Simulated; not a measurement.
# BaHo2CoO5, PBEsol: a self-consistent calculation at fixed positions

Program: an electronic-structure code (development build), plane waves with its own PAW datasets. The cell is a known structure type with other elements put in, at an estimated volume. It was generated, and needn't be a real material.

## Input

Lengths are in Å, energies in eV and positions fractional. Keys for the starting density, mixing and convergence are left out.

```yaml
crystal:
  lattice:
    - [0.0, 5.796852, 0.0]
    - [3.706248, 0.0, 0.0]
    - [1.853124, 2.898426, -5.742348]
  atoms:
    - { symbol: Ba, position: [0.0, 0.0, 0.0] }
    - { symbol: Ho, position: [0.7031, 0.2031, 0.5938] }
    - { symbol: Ho, position: [0.2969, 0.7969, 0.4062] }
    - { symbol: Co, position: [0.5, 0.5, 0.0] }
    - { symbol: O, position: [0.5, 0.0, 0.0] }
    - { symbol: O, position: [0.11, 0.354, 0.292] }
    - { symbol: O, position: [0.598, 0.354, 0.292] }
    - { symbol: O, position: [0.89, 0.646, 0.708] }
    - { symbol: O, position: [0.402, 0.646, 0.708] }
kpoints:
  mp_grid: { grid: [4, 5, 3], shift: [0.5, 0.0, 0.0] }
magnetization:
  spin_polarized: false
scf:
  occupations: { method: gaussian, width: 0.0312 }
  lower_state_search: "off"
hamiltonian:
  pseudopotentials: { kind: paw }
  xc: pbesol
basis:
  ecutwfc: 420
```

## Result

- Free energy: -36180.6509 eV per cell, -4020.0723 eV per atom (its zero depends on the PAW datasets)
- Energy extrapolated to zero smearing: -36180.6295 eV per cell
- Valence electrons: 99
- k-points at the start of the run: 30
- Spin: not polarised

Electrons near each atom are the smooth valence density's integral over a sphere (radii in Å: Ba 1.40, Ho 1.40, Co 1.39, O 0.95). The spheres may overlap, only waves up to 11 Å⁻¹ are summed, and the values aren't ionic charges.

| Atom | Electrons |
|---|---|
| Ba 1 | 7.36 |
| Ho 2 | 19.09 |
| Ho 3 | 19.09 |
| Co 4 | 17.18 |
| O 5 | 5.73 |
| O 6 | 5.60 |
| O 7 | 5.60 |
| O 8 | 5.60 |
| O 9 | 5.60 |

Long-wave Fourier components of the smooth valence density, as its integral over the cell times exp(-iG·r), in electrons:

| h k l | d, Å | Re | Im |
|---|---|---|---|
| 0 0 1 | 5.742 | -7.87 | 0.00 |
| 1 0 0 | 5.175 | -24.7 | 0.00 |
| 1 0 1 | 5.175 | -24.7 | 0.00 |
| 0 1 0 | 3.527 | -7.39 | 0.00 |
| 0 1 1 | 3.527 | -7.39 | 0.00 |
| 1 0 2 | 3.195 | 8.90 | 0.00 |
| 1 0 -1 | 3.195 | 8.90 | 0.00 |
| 1 1 1 | 3.123 | -15.5 | 0.00 |
| 1 -1 0 | 3.123 | -15.5 | 0.00 |
| 2 0 1 | 2.898 | 28.7 | 0.00 |
| 0 0 2 | 2.871 | 14.7 | 0.00 |
| 1 1 0 | 2.743 | 31.6 | 0.00 |
| 1 1 2 | 2.743 | 31.6 | 0.00 |
| 1 -1 1 | 2.743 | 31.6 | 0.00 |

This state isn't known to be the ground state.
